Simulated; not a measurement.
# NbI, PBE with spin-orbit coupling: a self-consistent calculation at fixed positions

Program: an electronic-structure code (development build), plane waves with its own PAW datasets. The cell is a known structure type with other elements put in, then strained and with its atoms displaced. It was generated, and needn't be a real material.

## Input

Lengths are in Å, energies in eV and positions fractional. Keys for the starting density, mixing and convergence are left out.

```yaml
crystal:
  lattice:
    - [0.006869, 3.078558, 3.106178]
    - [3.055269, 0.021524, 3.091524]
    - [3.072342, 3.080976, 0.004451]
  atoms:
    - { symbol: Nb, position: [0.025917, 0.90326, 0.076577] }
    - { symbol: I, position: [0.550548, 0.366818, 0.581057] }
kpoints:
  mp_grid: { grid: [5, 5, 5], shift: [0.0, 0.0, 0.5] }
magnetization:
  noncollinear: true
  spin_orbit: true
scf:
  occupations: { method: gaussian, width: 0.1775 }
hamiltonian:
  pseudopotentials: { kind: paw_fr }
  xc: pbe
basis:
  ecutwfc: 420
```

## Result

- Free energy: -12066.4625 eV per cell, -6033.2312 eV per atom (its zero depends on the PAW datasets)
- Energy extrapolated to zero smearing: -12066.4203 eV per cell
- Valence electrons: 30
- k-points at the start of the run: 63
- Spin: spinor wavefunctions, with every site's spin moment under 0.01 μB

Electrons near each atom are the smooth valence density's integral over a sphere (radii in Å: Nb 1.40, I 1.40). The spheres may overlap, only waves up to 11 Å⁻¹ are summed, and the values aren't ionic charges.

| Atom | Electrons |
|---|---|
| Nb 1 | 11.08 |
| I 2 | 15.09 |

Long-wave Fourier components of the smooth valence density, as its integral over the cell times exp(-iG·r), in electrons:

| h k l | d, Å | Re | Im |
|---|---|---|---|
| 1 1 1 | 3.564 | -3.47 | -0.41 |
| 0 0 1 | 3.557 | -2.94 | 1.90 |
| 1 0 0 | 3.553 | -2.99 | 2.31 |
| 0 1 0 | 3.530 | -1.10 | -3.97 |
| 1 1 0 | 3.097 | 15.2 | 8.11 |
| 1 0 1 | 3.069 | 12.5 | -11.7 |
| 0 1 1 | 3.060 | 16.5 | 4.14 |
| 2 1 1 | 2.187 | 11.3 | -3.08 |
| 1 0 -1 | 2.180 | 11.3 | 2.77 |
| 1 1 2 | 2.175 | 10.2 | -5.63 |
| 1 2 1 | 2.173 | 8.48 | 7.78 |
| 0 1 -1 | 2.173 | 3.65 | 10.9 |
| 1 -1 0 | 2.159 | 6.02 | -9.56 |
| 2 1 0 | 1.867 | -2.62 | -0.22 |

A later search on this cell and these settings reached a state 169 meV per atom lower, so the state above isn't the ground state.
